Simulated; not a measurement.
# AuOK3, PBE: a self-consistent calculation at fixed positions

Program: an electronic-structure code (development build), plane waves with its own PAW datasets. The cell is a slab in vacuum. It was generated, and needn't be a real material.

## Input

Lengths are in Å, energies in eV and positions fractional. Keys for the starting density, mixing and convergence are left out.

```yaml
crystal:
  lattice:
    - [5.249615, 0.0, 0.0]
    - [-0.037668, 5.209516, 0.0]
    - [0.0, 0.0, 14.283711]
  atoms:
    - { symbol: Au, position: [0.018346, 0.013828, 0.286597] }
    - { symbol: O, position: [0.491113, 0.511068, 0.099085] }
    - { symbol: K, position: [0.500537, 0.459642, 0.280778] }
    - { symbol: K, position: [0.00022, 0.501333, 0.095603] }
    - { symbol: K, position: [0.464719, 0.014212, 0.092576] }
kpoints:
  mp_grid: { grid: [4, 4, 1], shift: [0.0, 0.5, 0.0] }
magnetization:
  spin_polarized: false
scf:
  occupations: { method: fermi_dirac }
  lower_state_search: "off"
hamiltonian:
  pseudopotentials: { kind: paw }
  xc: pbe
basis:
  ecutwfc: 420
```

## Result

- Free energy: -18330.6424 eV per cell, -3666.1285 eV per atom (its zero depends on the PAW datasets)
- Energy extrapolated to zero smearing: -18330.6403 eV per cell
- Valence electrons: 52
- k-points at the start of the run: 8
- Spin: not polarised

Electrons near each atom are the smooth valence density's integral over a sphere (radii in Å: Au 1.40, O 0.95, K 1.40). The spheres may overlap, only waves up to 11 Å⁻¹ are summed, and the values aren't ionic charges.

| Atom | Electrons |
|---|---|
| Au 1 | 17.74 |
| O 2 | 5.51 |
| K 3 | 7.84 |
| K 4 | 7.87 |
| K 5 | 7.88 |

Long-wave Fourier components of the smooth valence density, as its integral over the cell times exp(-iG·r), in electrons:

| h k l | d, Å | Re | Im |
|---|---|---|---|
| 0 0 1 | 14.284 | 13.4 | -39.9 |
| 0 0 2 | 7.142 | -15.1 | -9.64 |
| 1 0 0 | 5.250 | 3.21 | -3.76 |
| 0 1 0 | 5.210 | 3.27 | -3.34 |
| 1 0 1 | 4.927 | -9.94 | -6.54 |
| 1 0 -1 | 4.927 | -4.33 | 4.29 |
| 0 1 1 | 4.894 | -10.3 | -4.81 |
| 0 1 -1 | 4.894 | -4.07 | 5.87 |
| 0 0 3 | 4.761 | 9.16 | -1.10 |
| 1 0 2 | 4.230 | -10.2 | 10.1 |
| 1 0 -2 | 4.230 | -8.51 | -8.36 |
| 0 1 2 | 4.209 | -8.10 | 12.2 |
| 0 1 -2 | 4.209 | -10.3 | -7.06 |
| 1 -1 0 | 3.711 | 13.2 | -3.10 |

This state isn't known to be the ground state.
